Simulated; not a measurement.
# Co2B2, r2SCAN: a self-consistent calculation at fixed positions

Program: an electronic-structure code (development build), plane waves with its own PAW datasets. The cell is a crystal's, with a point defect. It was generated, and needn't be a real material.

## Input

Lengths are in Å, energies in eV and positions fractional. Keys for the starting density, mixing and convergence are left out.

```yaml
crystal:
  lattice:
    - [0.091475, 3.39387, -0.06775]
    - [3.485029, 0.091475, -0.063272]
    - [1.874899, 1.835452, -4.982246]
  atoms:
    - { symbol: Co, position: [0.758896, 0.23899, 0.50026], spin: 3.0 }
    - { symbol: Co, position: [0.262908, 0.787481, 0.487025], spin: 3.0 }
    - { symbol: B, position: [0.33937, 0.374024, 0.259796] }
    - { symbol: B, position: [0.605437, 0.610141, 0.751413] }
kpoints:
  mp_grid: { grid: [6, 6, 4], shift: [0.0, 0.5, 0.5] }
magnetization:
  spin_polarized: true
scf:
  occupations: { method: fermi_dirac }
hamiltonian:
  pseudopotentials: { kind: paw }
  xc: r2scan
basis:
  ecutwfc: 500
```

## Result

- Free energy: -10572.4110 eV per cell, -2643.1028 eV per atom (its zero depends on the PAW datasets)
- Energy extrapolated to zero smearing: -10572.3660 eV per cell
- Valence electrons: 40
- k-points at the start of the run: 72
- Spin: collinear
- Total spin moment of the cell: about 1.8 μB

Electrons near each atom are the smooth valence density's integral over a sphere (radii in Å: Co 1.39, B 1.15). The spheres may overlap, only waves up to 11 Å⁻¹ are summed, and the values aren't ionic charges. The spin moments are the program's own, from other spheres that don't overlap.

| Atom | Electrons | Spin moment, μB |
|---|---|---|
| Co 1 | 17.16 | 1.17 |
| Co 2 | 17.14 | 1.17 |
| B 3 | 2.74 | -0.16 |
| B 4 | 2.52 | -0.18 |

Long-wave Fourier components of the smooth valence density, as the integral over the cell of the density times exp(-iG·r), in electrons:

| h k l | d, Å | Re | Im |
|---|---|---|---|
| 0 0 1 | 4.912 | -30.0 | -1.21 |
| 0 1 1 | 3.316 | -4.85 | 0.11 |
| 0 1 0 | 3.245 | 1.92 | -0.46 |
| 1 0 1 | 3.241 | -2.79 | -0.25 |
| 1 0 0 | 3.167 | -2.06 | -0.33 |
| 1 1 1 | 2.494 | -20.5 | 2.88 |
| 0 0 2 | 2.456 | 20.6 | 1.91 |
| 0 1 2 | 2.426 | 2.97 | 0.00 |
| 1 0 2 | 2.400 | 2.82 | 0.20 |
| 1 -1 0 | 2.367 | -20.0 | -0.12 |
| 0 1 -1 | 2.345 | -2.92 | 0.61 |
| 1 0 -1 | 2.312 | 2.35 | 0.15 |
| 1 1 2 | 2.272 | 20.9 | -1.59 |
| 1 1 0 | 2.178 | 19.8 | -3.08 |

This state isn't known to be the ground state.
